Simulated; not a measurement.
# K4BGa2, r2SCAN: a self-consistent calculation at fixed positions

Program: an electronic-structure code (development build), plane waves with its own PAW datasets. The cell is a known structure type with other elements put in, at an estimated volume. It was generated, and needn't be a real material.

## Input

Lengths are in Å, energies in eV and positions fractional. Keys for the starting density, mixing and convergence are left out.

```yaml
crystal:
  lattice:
    - [5.609662, 0.0, 0.0]
    - [2.804441, 4.858785, 0.0]
    - [2.804704, 1.619595, 8.732356]
  atoms:
    - { symbol: K, position: [0.7912, 0.7912, 0.6264] }
    - { symbol: K, position: [0.2088, 0.2088, 0.3736] }
    - { symbol: K, position: [0.61521, 0.61521, 0.15437] }
    - { symbol: K, position: [0.38479, 0.38479, 0.84563] }
    - { symbol: B, position: [0.0, 0.0, 0.0] }
    - { symbol: Ga, position: [0.91465, 0.91465, 0.25605] }
    - { symbol: Ga, position: [0.08535, 0.08535, 0.74395] }
kpoints:
  mp_grid: { grid: [4, 4, 2], shift: [0.5, 0.5, 0.0] }
magnetization:
  spin_polarized: false
scf:
  occupations: { method: methfessel_paxton, width: 0.1143 }
  lower_state_search: "off"
hamiltonian:
  pseudopotentials: { kind: paw }
  xc: r2scan
basis:
  ecutwfc: 500
```

## Result

- Free energy: -13904.8757 eV per cell, -1986.4108 eV per atom (its zero depends on the PAW datasets)
- Energy extrapolated to zero smearing: -13904.8736 eV per cell
- Valence electrons: 65
- k-points at the start of the run: 16
- Spin: not polarised

Electrons near each atom are the smooth valence density's integral over a sphere (radii in Å: K 1.40, B 1.15, Ga 1.40). The spheres may overlap, only waves up to 11 Å⁻¹ are summed, and the values aren't ionic charges.

| Atom | Electrons |
|---|---|
| K 1 | 7.85 |
| K 2 | 7.85 |
| K 3 | 7.85 |
| K 4 | 7.85 |
| B 5 | 2.31 |
| Ga 6 | 11.93 |
| Ga 7 | 11.93 |

Long-wave Fourier components of the smooth valence density, as its integral over the cell times exp(-iG·r), in electrons:

| h k l | d, Å | Re | Im |
|---|---|---|---|
| 0 0 1 | 8.732 | -0.30 | 0.00 |
| 0 1 0 | 4.777 | 14.8 | 0.00 |
| 1 0 0 | 4.777 | 14.8 | 0.00 |
| 1 1 1 | 4.777 | 14.8 | 0.00 |
| 0 1 1 | 4.556 | 2.78 | 0.00 |
| 1 0 1 | 4.555 | 2.78 | 0.00 |
| 1 1 0 | 4.555 | 2.77 | 0.00 |
| 0 0 2 | 4.366 | -24.1 | 0.00 |
| 0 1 -1 | 3.902 | -15.1 | 0.00 |
| 1 0 -1 | 3.902 | -15.1 | 0.00 |
| 1 1 2 | 3.902 | -15.1 | 0.00 |
| 0 1 2 | 3.563 | 5.23 | 0.00 |
| 1 0 2 | 3.562 | 5.23 | 0.00 |
| 1 1 -1 | 3.562 | 5.23 | 0.00 |

This state isn't known to be the ground state.
